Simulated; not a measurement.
# SnLiAu2, revPBE: a self-consistent calculation at fixed positions

Program: an electronic-structure code (development build), plane waves with its own PAW datasets. The cell is a known structure type with other elements put in, then strained and with its atoms displaced. It was generated, and needn't be a real material.

## Input

Lengths are in Å, energies in eV and positions fractional. Keys for the starting density, mixing and convergence are left out.

```yaml
crystal:
  lattice:
    - [0.012638, 3.353838, 3.282277]
    - [3.408012, 0.001802, 3.293112]
    - [3.450816, 3.407478, -0.041002]
  atoms:
    - { symbol: Sn, position: [0.006119, 0.991101, 0.015004] }
    - { symbol: Li, position: [0.515445, 0.487268, 0.513772] }
    - { symbol: Au, position: [0.263236, 0.24014, 0.257014] }
    - { symbol: Au, position: [0.743751, 0.747101, 0.748585] }
kpoints:
  mp_grid: { grid: [5, 5, 5], shift: [0.0, 0.5, 0.5] }
magnetization:
  spin_polarized: false
scf:
  occupations: { method: fermi_dirac }
  lower_state_search: "off"
hamiltonian:
  pseudopotentials: { kind: paw }
  xc: revpbe
basis:
  ecutwfc: 420
```

## Result

- Free energy: -32555.9105 eV per cell, -8138.9776 eV per atom (its zero depends on the PAW datasets)
- Energy extrapolated to zero smearing: -32555.8930 eV per cell
- Valence electrons: 55
- k-points at the start of the run: 63
- Spin: not polarised

Electrons near each atom are the smooth valence density's integral over a sphere (radii in Å: Sn 1.40, Li 1.40, Au 1.40). The spheres may overlap, only waves up to 11 Å⁻¹ are summed, and the values aren't ionic charges.

| Atom | Electrons |
|---|---|
| Sn 1 | 12.21 |
| Li 2 | 2.66 |
| Au 3 | 17.81 |
| Au 4 | 17.81 |

Long-wave Fourier components of the smooth valence density, as its integral over the cell times exp(-iG·r), in electrons:

| h k l | d, Å | Re | Im |
|---|---|---|---|
| 0 0 1 | 3.943 | 6.98 | -0.73 |
| 1 1 1 | 3.879 | 9.52 | -0.52 |
| 0 1 0 | 3.878 | 8.29 | 0.40 |
| 1 0 0 | 3.861 | 5.94 | -0.13 |
| 0 1 1 | 3.423 | -15.0 | -0.95 |
| 1 0 1 | 3.379 | -14.9 | -0.54 |
| 1 1 0 | 3.308 | -14.7 | -0.34 |
| 1 1 2 | 2.424 | 26.7 | -1.74 |
| 1 0 -1 | 2.389 | 26.4 | 0.26 |
| 1 -1 0 | 2.385 | 26.2 | -2.02 |
| 0 1 -1 | 2.382 | 26.2 | 2.28 |
| 1 2 1 | 2.368 | 26.1 | 0.57 |
| 2 1 1 | 2.346 | 25.6 | -1.42 |
| 0 1 2 | 2.072 | 4.39 | -0.58 |

This state isn't known to be the ground state.
